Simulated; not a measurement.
# HgY, r2SCAN: a self-consistent calculation at fixed positions

Program: an electronic-structure code (development build), plane waves with its own PAW datasets. The cell is a known structure type with other elements put in, then strained and with its atoms displaced. It was generated, and needn't be a real material.

## Input

Lengths are in Å, energies in eV and positions fractional. Keys for the starting density, mixing and convergence are left out.

```yaml
crystal:
  lattice:
    - [3.706999, 0.08198, -0.069444]
    - [0.08198, 3.742663, -0.065019]
    - [-0.069444, -0.065019, 3.878956]
  atoms:
    - { symbol: Hg, position: [0.06451, 0.027689, 0.991053] }
    - { symbol: "Y", position: [0.517262, 0.567233, 0.453198] }
kpoints:
  mp_grid: { grid: [5, 5, 5], shift: [0.0, 0.5, 0.5] }
magnetization:
  spin_polarized: false
scf:
  occupations: { method: fermi_dirac }
  lower_state_search: "off"
hamiltonian:
  pseudopotentials: { kind: paw }
  xc: r2scan
basis:
  ecutwfc: 500
```

## Result

- Free energy: -17688.6563 eV per cell, -8844.3282 eV per atom (its zero depends on the PAW datasets)
- Energy extrapolated to zero smearing: -17688.6339 eV per cell
- Valence electrons: 31
- k-points at the start of the run: 63
- Spin: not polarised

Electrons near each atom are the smooth valence density's integral over a sphere (radii in Å: Hg 1.40, Y 1.40). The spheres may overlap, only waves up to 11 Å⁻¹ are summed, and the values aren't ionic charges.

| Atom | Electrons |
|---|---|
| Hg 1 | 18.69 |
| Y 2 | 8.73 |

Long-wave Fourier components of the smooth valence density, as its integral over the cell times exp(-iG·r), in electrons:

| h k l | d, Å | Re | Im |
|---|---|---|---|
| 0 0 1 | 3.875 | 8.58 | -1.10 |
| 0 1 0 | 3.738 | 8.57 | 0.12 |
| 1 0 0 | 3.703 | 7.06 | -5.09 |
| 0 1 -1 | 2.736 | 14.6 | -5.63 |
| 1 0 -1 | 2.726 | 14.5 | -6.90 |
| 1 1 0 | 2.689 | 13.3 | -8.47 |
| 0 1 1 | 2.647 | 15.4 | -1.87 |
| 1 0 1 | 2.631 | 14.7 | -2.97 |
| 1 -1 0 | 2.576 | 14.5 | -1.17 |
| 1 1 -1 | 2.263 | 4.91 | -2.76 |
| 1 1 1 | 2.160 | 4.16 | -3.51 |
| 1 -1 -1 | 2.147 | 4.83 | -2.49 |
| 1 -1 1 | 2.143 | 5.62 | -3.39 |
| 0 0 2 | 1.938 | 9.49 | 2.29 |

This state isn't known to be the ground state.
